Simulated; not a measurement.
# S, a composed functional: a self-consistent calculation at fixed positions

Program: an electronic-structure code (development build), plane waves with its own PAW datasets. The system is an isolated atom, molecule or cluster in a periodic box.

## Input

Lengths are in Å, energies in eV and positions fractional. Keys for the starting density, mixing and convergence are left out.

```yaml
crystal:
  lattice:
    - [8.653835, 0.0, 0.0]
    - [0.0, 10.236522, 0.0]
    - [0.0, 0.0, 11.763125]
  atoms:
    - { symbol: S, position: [0.94823, 0.817406, 0.644162] }
kpoints:
  mp_grid: { grid: [1, 1, 1], shift: [0.0, 0.0, 0.0] }
magnetization:
  spin_polarized: false
scf:
  occupations: { method: fermi_dirac }
  lower_state_search: "off"
hamiltonian:
  pseudopotentials: { kind: paw }
  xc:
    exchange: { pbe: { weight: 1.0, kappa: 0.707, mu: 0.1389 } }
    correlation: lyp
basis:
  ecutwfc: 420
```

## Result

- Free energy: -882.6194 eV per cell, -882.6194 eV per atom (its zero depends on the PAW datasets)
- Energy extrapolated to zero smearing: -882.4284 eV per cell
- Valence electrons: 6
- k-points at the start of the run: 1
- Spin: not polarised

Electrons near each atom are the smooth valence density's integral over a sphere (radii in Å: S 1.32). The spheres may overlap, only waves up to 11 Å⁻¹ are summed, and the values aren't ionic charges.

| Atom | Electrons |
|---|---|
| S 1 | 4.67 |

Long-wave Fourier components of the smooth valence density, as its integral over the cell times exp(-iG·r), in electrons:

| h k l | d, Å | Re | Im |
|---|---|---|---|
| 0 0 1 | 11.763 | -3.48 | 4.44 |
| 0 1 0 | 10.236 | 2.27 | 5.04 |
| 1 0 0 | 8.654 | 5.08 | 1.71 |
| 0 1 1 | 7.722 | -5.06 | -1.25 |
| 0 1 -1 | 7.722 | 2.42 | -4.61 |
| 1 0 1 | 6.971 | -4.22 | 2.77 |
| 1 0 -1 | 6.971 | -1.68 | -4.76 |
| 1 1 0 | 6.609 | 0.49 | 4.93 |
| 1 -1 0 | 6.609 | 3.37 | -3.63 |
| 0 0 2 | 5.882 | -1.12 | -4.58 |
| 1 1 1 | 5.762 | -3.94 | -2.51 |
| 1 1 -1 | 5.762 | 3.37 | -3.23 |
| 1 -1 1 | 5.762 | 0.73 | 4.61 |
| 1 -1 -1 | 5.762 | -4.65 | -0.39 |

This state isn't known to be the ground state.
